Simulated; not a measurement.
# Sn3Ti2Ce, PBE +U with spin-orbit coupling: a self-consistent calculation at fixed positions

Program: an electronic-structure code (development build), plane waves with its own PAW datasets. The cell is a known structure type with other elements put in, at an estimated volume. It was generated, and needn't be a real material.

## Input

Lengths are in Å, energies in eV and positions fractional. Keys for the starting density, mixing and convergence are left out.

```yaml
crystal:
  lattice:
    - [4.063856, 0.0, 0.0]
    - [0.0, 4.063856, 0.0]
    - [0.0, 0.0, 8.953056]
  atoms:
    - { symbol: Sn, position: [0.0, 0.5, 0.3835] }
    - { symbol: Sn, position: [0.5, 0.0, 0.6165] }
    - { symbol: Ti, position: [0.0, 0.5, 0.7315] }
    - { symbol: Ti, position: [0.5, 0.0, 0.2685] }
    - { symbol: Sn, position: [0.5, 0.5, 0.0] }
    - { symbol: Ce, position: [0.0, 0.0, 0.0] }
kpoints:
  mp_grid: { grid: [5, 5, 2], shift: [0.5, 0.5, 0.5] }
magnetization:
  noncollinear: true
  spin_orbit: true
scf:
  occupations: { method: cold, width: 0.1016 }
hamiltonian:
  pseudopotentials: { kind: paw_fr }
  xc: pbe
  hubbard:
    projectors: all-electron-ortho-atomic
    sites: [{ species: Ce, l: f, u_eff: 7.18 }]
basis:
  ecutwfc: 420
```

## Result

- Free energy: -29656.8590 eV per cell, -4942.8098 eV per atom (its zero depends on the PAW datasets)
- Energy extrapolated to zero smearing: -29656.8612 eV per cell
- Valence electrons: 78
- k-points at the start of the run: 6
- Spin: spinor wavefunctions, with every site's spin moment under 0.01 μB

Electrons near each atom are the smooth valence density's integral over a sphere (radii in Å: Sn 1.40, Ti 1.40, Ce 1.40). The spheres may overlap, only waves up to 11 Å⁻¹ are summed, and the values aren't ionic charges.

| Atom | Electrons |
|---|---|
| Sn 1 | 12.18 |
| Sn 2 | 12.18 |
| Ti 3 | 10.63 |
| Ti 4 | 10.63 |
| Sn 5 | 12.57 |
| Ce 6 | 9.51 |

Eigenvalues of the Hubbard occupation matrices (spin and orbital together):

- Ce 6 4f: 0.00 0.00 0.01 0.01 0.01 0.01 0.01 0.01 0.01 0.01 0.01 0.01 0.27 0.27

Long-wave Fourier components of the smooth valence density, as its integral over the cell times exp(-iG·r), in electrons:

| h k l | d, Å | Re | Im |
|---|---|---|---|
| 0 0 1 | 8.953 | 1.68 | 0.00 |
| 0 0 2 | 4.476 | 2.42 | 0.00 |
| 0 1 0 | 4.064 | -3.38 | 0.00 |
| 1 0 0 | 4.064 | -3.38 | 0.00 |
| 0 1 1 | 3.700 | -3.49 | -3.88 |
| 0 1 -1 | 3.700 | -3.49 | 3.88 |
| 1 0 1 | 3.700 | -3.49 | 3.88 |
| 1 0 -1 | 3.700 | -3.49 | -3.88 |
| 0 1 2 | 3.009 | -3.73 | -13.0 |
| 0 1 -2 | 3.009 | -3.73 | 13.0 |
| 1 0 2 | 3.009 | -3.73 | 13.0 |
| 1 0 -2 | 3.009 | -3.73 | -13.0 |
| 0 0 3 | 2.984 | 27.1 | 0.00 |
| 1 1 0 | 2.874 | -17.7 | 0.00 |

A later search on this cell and these settings reached a lower state, so the state above isn't the ground state. An open f shell has many self-consistent states, and a run often ends in a higher one.
